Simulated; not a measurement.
# O2Bi2Br6, PBEsol: a self-consistent calculation at fixed positions

Program: an electronic-structure code (development build), plane waves with its own PAW datasets. The cell is a known structure type with other elements put in, then strained and with its atoms displaced. It was generated, and needn't be a real material.

## Input

Lengths are in Å, energies in eV and positions fractional. Keys for the starting density, mixing and convergence are left out.

```yaml
crystal:
  lattice:
    - [-0.010203, 4.000507, -0.001581]
    - [8.769356, -2.022541, -0.020904]
    - [3.906067, -0.006386, -8.916496]
  atoms:
    - { symbol: O, position: [0.739066, 0.453427, 0.582985] }
    - { symbol: O, position: [0.284053, 0.514546, 0.426272] }
    - { symbol: Bi, position: [0.185275, 0.399921, 0.68463] }
    - { symbol: Bi, position: [0.759441, 0.620087, 0.308247] }
    - { symbol: Br, position: [0.366394, 0.678442, 0.735067] }
    - { symbol: Br, position: [0.671641, 0.329194, 0.260047] }
    - { symbol: Br, position: [0.598601, 0.210746, 0.941708] }
    - { symbol: Br, position: [0.453064, 0.775999, 0.055083] }
    - { symbol: Br, position: [0.059746, 0.087508, 0.645695] }
    - { symbol: Br, position: [0.954932, 0.890705, 0.367788] }
kpoints:
  mp_grid: { grid: [5, 3, 2], shift: [0.5, 0.0, 0.0] }
magnetization:
  spin_polarized: false
scf:
  occupations: { method: fermi_dirac }
  lower_state_search: "off"
hamiltonian:
  pseudopotentials: { kind: paw }
  xc: pbesol
basis:
  ecutwfc: 420
```

## Result

- Free energy: -42022.2845 eV per cell, -4202.2285 eV per atom (its zero depends on the PAW datasets)
- Energy extrapolated to zero smearing: -42022.0984 eV per cell
- Valence electrons: 84
- k-points at the start of the run: 16
- Spin: not polarised

Electrons near each atom are the smooth valence density's integral over a sphere (radii in Å: O 0.95, Bi 1.40, Br 1.40). The spheres may overlap, only waves up to 11 Å⁻¹ are summed, and the values aren't ionic charges.

| Atom | Electrons |
|---|---|
| O 1 | 5.56 |
| O 2 | 5.57 |
| Bi 3 | 12.68 |
| Bi 4 | 12.72 |
| Br 5 | 5.93 |
| Br 6 | 5.87 |
| Br 7 | 5.89 |
| Br 8 | 5.94 |
| Br 9 | 5.84 |
| Br 10 | 5.93 |

Long-wave Fourier components of the smooth valence density, as its integral over the cell times exp(-iG·r), in electrons:

| h k l | d, Å | Re | Im |
|---|---|---|---|
| 0 0 1 | 8.907 | -17.8 | 0.52 |
| 0 1 0 | 8.019 | -24.8 | 1.05 |
| 0 1 1 | 7.702 | 29.3 | 0.25 |
| 0 1 -1 | 5.034 | -0.33 | 0.16 |
| 0 1 2 | 4.802 | 1.28 | 0.26 |
| 0 0 2 | 4.453 | -13.0 | -1.03 |
| 0 2 1 | 4.376 | -24.4 | -0.12 |
| 0 2 0 | 4.010 | 3.01 | 1.38 |
| 1 -1 0 | 3.886 | 6.92 | 2.57 |
| 1 0 0 | 3.877 | -1.19 | 2.30 |
| 0 2 2 | 3.851 | 10.9 | -0.52 |
| 1 -1 -1 | 3.696 | 5.46 | 4.10 |
| 1 0 1 | 3.690 | 7.72 | 4.01 |
| 1 -1 1 | 3.442 | -25.7 | -3.66 |

This state isn't known to be the ground state.
